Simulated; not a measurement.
# NiTe2, ωPBEh: a self-consistent calculation at fixed positions

Program: an electronic-structure code (development build), plane waves with its own PAW datasets. The cell is strained, with displaced atoms. It was generated, and needn't be a real material.

## Input

Lengths are in Å, energies in eV and positions fractional. Keys for the starting density, mixing and convergence are left out.

```yaml
crystal:
  lattice:
    - [2.020216, 3.670858, 0.054669]
    - [-1.800767, 3.544159, -0.062378]
    - [0.160579, -0.006106, 5.197546]
  atoms:
    - { symbol: Ni, position: [0.944002, 0.022425, 0.004861], spin: 2.0 }
    - { symbol: Te, position: [0.328896, 0.311741, 0.229968] }
    - { symbol: Te, position: [0.697328, 0.629821, 0.726015] }
kpoints:
  mp_grid: { grid: [5, 6, 4], shift: [0, 0, 0] }
magnetization:
  spin_polarized: true
scf:
  occupations: { method: fermi_dirac, width: 0.0493 }
hamiltonian:
  pseudopotentials: { kind: paw }
  xc: wpbeh
basis:
  ecutwfc: 420
```

## Result

- Free energy: -19800.2765 eV per cell, -6600.0922 eV per atom (its zero depends on the PAW datasets)
- Energy extrapolated to zero smearing: -19800.2716 eV per cell
- Valence electrons: 50
- k-points at the start of the run: 62
- Spin: collinear
- Total spin moment of the cell: about 0.5 μB

Electrons near each atom are the smooth valence density's integral over a sphere (radii in Å: Ni 1.38, Te 1.40). The spheres may overlap, only waves up to 11 Å⁻¹ are summed, and the values aren't ionic charges. The spin moments are the program's own, from other spheres that don't overlap.

| Atom | Electrons | Spin moment, μB |
|---|---|---|
| Ni 1 | 17.70 | 0.80 |
| Te 2 | 14.10 | -0.07 |
| Te 3 | 14.01 | -0.08 |

Long-wave Fourier components of the smooth valence density, as its integral over the cell times exp(-iG·r), in electrons:

| h k l | d, Å | Re | Im |
|---|---|---|---|
| 0 0 1 | 5.190 | 15.9 | -0.54 |
| 1 1 0 | 3.602 | 2.56 | 1.89 |
| 1 0 0 | 3.460 | 5.23 | 5.69 |
| 0 1 0 | 3.283 | 3.35 | -3.98 |
| 1 1 -1 | 2.966 | -2.13 | 3.82 |
| 1 0 1 | 2.953 | -3.94 | 3.36 |
| 1 1 1 | 2.952 | 28.3 | 6.09 |
| 0 1 -1 | 2.847 | 28.2 | -0.80 |
| 1 0 -1 | 2.811 | 28.0 | 1.43 |
| 0 1 1 | 2.707 | -0.77 | -6.73 |
| 0 0 2 | 2.595 | -3.11 | -5.23 |
| 1 0 2 | 2.131 | 16.0 | 4.27 |
| 1 1 -2 | 2.111 | 17.8 | 1.66 |
| 1 1 2 | 2.100 | 17.1 | 4.12 |

This state isn't known to be the ground state.
